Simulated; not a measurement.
# O4Na2V2, r2SCAN with spin-orbit coupling: a self-consistent calculation at fixed positions

Program: an electronic-structure code (development build), plane waves with its own PAW datasets. The cell is a known structure type with other elements put in, at an estimated volume. It was generated, and needn't be a real material.

## Input

Lengths are in Å, energies in eV and positions fractional. Keys for the starting density, mixing and convergence are left out.

```yaml
crystal:
  lattice:
    - [2.85881, 0.0, 0.0]
    - [0.0, 6.33758, 0.0]
    - [0.0, 0.0, 4.784683]
  atoms:
    - { symbol: O, position: [0.25, 0.172, 0.75] }
    - { symbol: O, position: [0.75, 0.828, 0.25] }
    - { symbol: Na, position: [0.25, 0.133, 0.25] }
    - { symbol: Na, position: [0.75, 0.867, 0.75] }
    - { symbol: O, position: [0.25, 0.582, 0.75] }
    - { symbol: O, position: [0.75, 0.418, 0.25] }
    - { symbol: V, position: [0.25, 0.6265, 0.25], spin: 2, spin_axis: [0.0, 0.0, 1.0] }
    - { symbol: V, position: [0.75, 0.3735, 0.75], spin: -2, spin_axis: [0.0, 0.0, 1.0] }
kpoints:
  mp_grid: { grid: [6, 3, 4], shift: [0.5, 0.5, 0.5] }
magnetization:
  noncollinear: true
  spin_orbit: true
scf:
  occupations: { method: cold, width: 0.0213 }
hamiltonian:
  pseudopotentials: { kind: paw_fr }
  xc: r2scan
basis:
  ecutwfc: 500
```

## Result

- Free energy: -11091.1750 eV per cell, -1386.3969 eV per atom (its zero depends on the PAW datasets)
- Energy extrapolated to zero smearing: -11091.1750 eV per cell
- Valence electrons: 68
- k-points at the start of the run: 24
- Spin: spinor wavefunctions
- Total spin moment of the cell: about (0.0, 0.0, 0.0) μB

Electrons near each atom are the smooth valence density's integral over a sphere (radii in Å: O 0.95, Na 1.40, V 1.40). The spheres may overlap, only waves up to 11 Å⁻¹ are summed, and the values aren't ionic charges. The spin moments are the program's own, under a smooth weight round each atom that overlaps its neighbours', so an atom can show some of a neighbour's spin and they needn't add up to the total.

| Atom | Electrons | Spin moment (x, y, z), μB |
|---|---|---|
| O 1 | 5.78 | 0.00, 0.00, -0.21 |
| O 2 | 5.78 | 0.00, 0.00, 0.21 |
| Na 3 | 8.53 | 0.00, 0.00, 0.00 |
| Na 4 | 8.53 | 0.00, 0.00, 0.00 |
| O 5 | 5.78 | 0.00, 0.00, -0.15 |
| O 6 | 5.78 | 0.00, 0.00, 0.15 |
| V 7 | 12.91 | 0.00, 0.00, 1.63 |
| V 8 | 12.91 | 0.00, 0.00, -1.63 |

Long-wave Fourier components of the smooth valence density, as the integral over the cell of the density times exp(-iG·r), in electrons:

| h k l | d, Å | Re | Im |
|---|---|---|---|
| 0 1 0 | 6.338 | -9.52 | 0.00 |
| 0 1 1 | 3.819 | 6.85 | 0.00 |
| 0 1 -1 | 3.819 | -6.85 | 0.00 |
| 0 2 0 | 3.169 | -2.15 | 0.00 |
| 0 2 1 | 2.642 | -13.6 | 0.00 |
| 0 2 -1 | 2.642 | 13.6 | 0.00 |
| 1 1 0 | 2.606 | -2.00 | 0.00 |
| 1 -1 0 | 2.606 | 2.00 | 0.00 |
| 1 0 1 | 2.454 | -10.8 | 0.00 |
| 1 0 -1 | 2.454 | 10.8 | 0.00 |
| 0 0 2 | 2.392 | -41.0 | 0.00 |
| 1 1 1 | 2.288 | -1.42 | 0.00 |
| 1 1 -1 | 2.288 | 1.42 | 0.00 |
| 1 -1 1 | 2.288 | -1.42 | 0.00 |

A later search on this cell and these settings reached a state 9.7 meV per atom lower, so the state above isn't the ground state.
